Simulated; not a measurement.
# MnRh, revPBE: a self-consistent calculation at fixed positions

Program: an electronic-structure code (development build), plane waves with its own PAW datasets. The cell is a known structure type with other elements put in, at an estimated volume. It was generated, and needn't be a real material.

## Input

Lengths are in Å, energies in eV and positions fractional. Keys for the starting density, mixing and convergence are left out.

```yaml
crystal:
  lattice:
    - [2.905774, 0.0, 0.0]
    - [0.0, 2.905774, 0.0]
    - [0.0, 0.0, 2.905774]
  atoms:
    - { symbol: Mn, position: [0.0, 0.0, 0.0] }
    - { symbol: Rh, position: [0.5, 0.5, 0.5] }
kpoints:
  mp_grid: { grid: [6, 6, 6], shift: [0.0, 0.0, 0.0] }
magnetization:
  spin_polarized: false
scf:
  occupations: { method: fermi_dirac }
  lower_state_search: "off"
hamiltonian:
  pseudopotentials: { kind: paw }
  xc: revpbe
basis:
  ecutwfc: 420
```

## Result

- Free energy: -10309.5997 eV per cell, -5154.7999 eV per atom (its zero depends on the PAW datasets)
- Energy extrapolated to zero smearing: -10309.5130 eV per cell
- Valence electrons: 32
- k-points at the start of the run: 20
- Spin: not polarised

Electrons near each atom are the smooth valence density's integral over a sphere (radii in Å: Mn 1.40, Rh 1.40). The spheres may overlap, only waves up to 11 Å⁻¹ are summed, and the values aren't ionic charges.

| Atom | Electrons |
|---|---|
| Mn 1 | 15.01 |
| Rh 2 | 16.61 |

Long-wave Fourier components of the smooth valence density, as its integral over the cell times exp(-iG·r), in electrons:

| h k l | d, Å | Re | Im |
|---|---|---|---|
| 0 0 1 | 2.906 | -0.20 | 0.00 |
| 0 1 0 | 2.906 | -0.20 | 0.00 |
| 1 0 0 | 2.906 | -0.20 | 0.00 |
| 0 1 1 | 2.055 | 14.6 | 0.00 |
| 0 1 -1 | 2.055 | 14.6 | 0.00 |
| 1 0 1 | 2.055 | 14.6 | 0.00 |
| 1 0 -1 | 2.055 | 14.6 | 0.00 |
| 1 1 0 | 2.055 | 14.6 | 0.00 |
| 1 -1 0 | 2.055 | 14.6 | 0.00 |
| 1 1 1 | 1.678 | 1.24 | 0.00 |
| 1 1 -1 | 1.678 | 1.24 | 0.00 |
| 1 -1 1 | 1.678 | 1.24 | 0.00 |
| 1 -1 -1 | 1.678 | 1.24 | 0.00 |
| 0 0 2 | 1.453 | 8.39 | 0.00 |

This state isn't known to be the ground state.
